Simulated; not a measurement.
# Si2Pt2Tm, a composed functional: a self-consistent calculation at fixed positions

Program: an electronic-structure code (development build), plane waves with its own PAW datasets. The cell is a crystal's, with a point defect. It was generated, and needn't be a real material.

## Input

Lengths are in Å, energies in eV and positions fractional. Keys for the starting density, mixing and convergence are left out.

```yaml
crystal:
  lattice:
    - [0.00608, 4.117838, 0.00486]
    - [4.143403, 0.00608, -0.001949]
    - [2.077074, 2.056143, -4.922492]
  atoms:
    - { symbol: Si, position: [0.785788, 0.145977, 0.51611] }
    - { symbol: Pt, position: [0.225216, 0.747457, 0.476075] }
    - { symbol: Si, position: [0.390322, 0.331408, 0.260177] }
    - { symbol: Pt, position: [0.618892, 0.633948, 0.709709] }
    - { symbol: Tm, position: [0.978266, 0.026348, 0.97986] }
kpoints:
  mp_grid: { grid: [5, 5, 4], shift: [0.5, 0.5, 0.0] }
magnetization:
  spin_polarized: false
scf:
  occupations: { method: fermi_dirac, width: 0.1285 }
  lower_state_search: "off"
hamiltonian:
  pseudopotentials: { kind: paw }
  xc: { exchange: { slater: 0.59, rpw86: 0.41 }, correlation: lyp }
basis:
  ecutwfc: 420
```

## Result

- Free energy: -38626.9602 eV per cell, -7725.3920 eV per atom (its zero depends on the PAW datasets)
- Energy extrapolated to zero smearing: -38626.6764 eV per cell
- Valence electrons: 67
- k-points at the start of the run: 51
- Spin: not polarised

Electrons near each atom are the smooth valence density's integral over a sphere (radii in Å: Si 1.40, Pt 1.40, Tm 1.40). The spheres may overlap, only waves up to 11 Å⁻¹ are summed, and the values aren't ionic charges.

| Atom | Electrons |
|---|---|
| Si 1 | 4.63 |
| Pt 2 | 17.71 |
| Si 3 | 3.87 |
| Pt 4 | 17.79 |
| Tm 5 | 20.90 |

Long-wave Fourier components of the smooth valence density, as its integral over the cell times exp(-iG·r), in electrons:

| h k l | d, Å | Re | Im |
|---|---|---|---|
| 0 0 1 | 4.924 | -1.61 | 12.3 |
| 0 1 1 | 3.820 | 10.1 | -21.8 |
| 0 1 0 | 3.818 | 8.91 | 16.8 |
| 1 0 0 | 3.802 | 9.02 | -0.95 |
| 1 0 1 | 3.796 | 5.38 | 5.32 |
| 1 1 1 | 2.925 | 15.7 | 0.35 |
| 1 -1 0 | 2.916 | 15.1 | 4.63 |
| 0 1 2 | 2.574 | 20.7 | 6.85 |
| 0 1 -1 | 2.572 | 20.8 | -8.87 |
| 1 0 -1 | 2.570 | 22.4 | 13.2 |
| 1 0 2 | 2.564 | 27.0 | -4.09 |
| 1 1 0 | 2.516 | 23.1 | -7.08 |
| 1 1 2 | 2.514 | 18.1 | 14.7 |
| 1 -1 -1 | 2.512 | 21.9 | -6.35 |

This state isn't known to be the ground state.
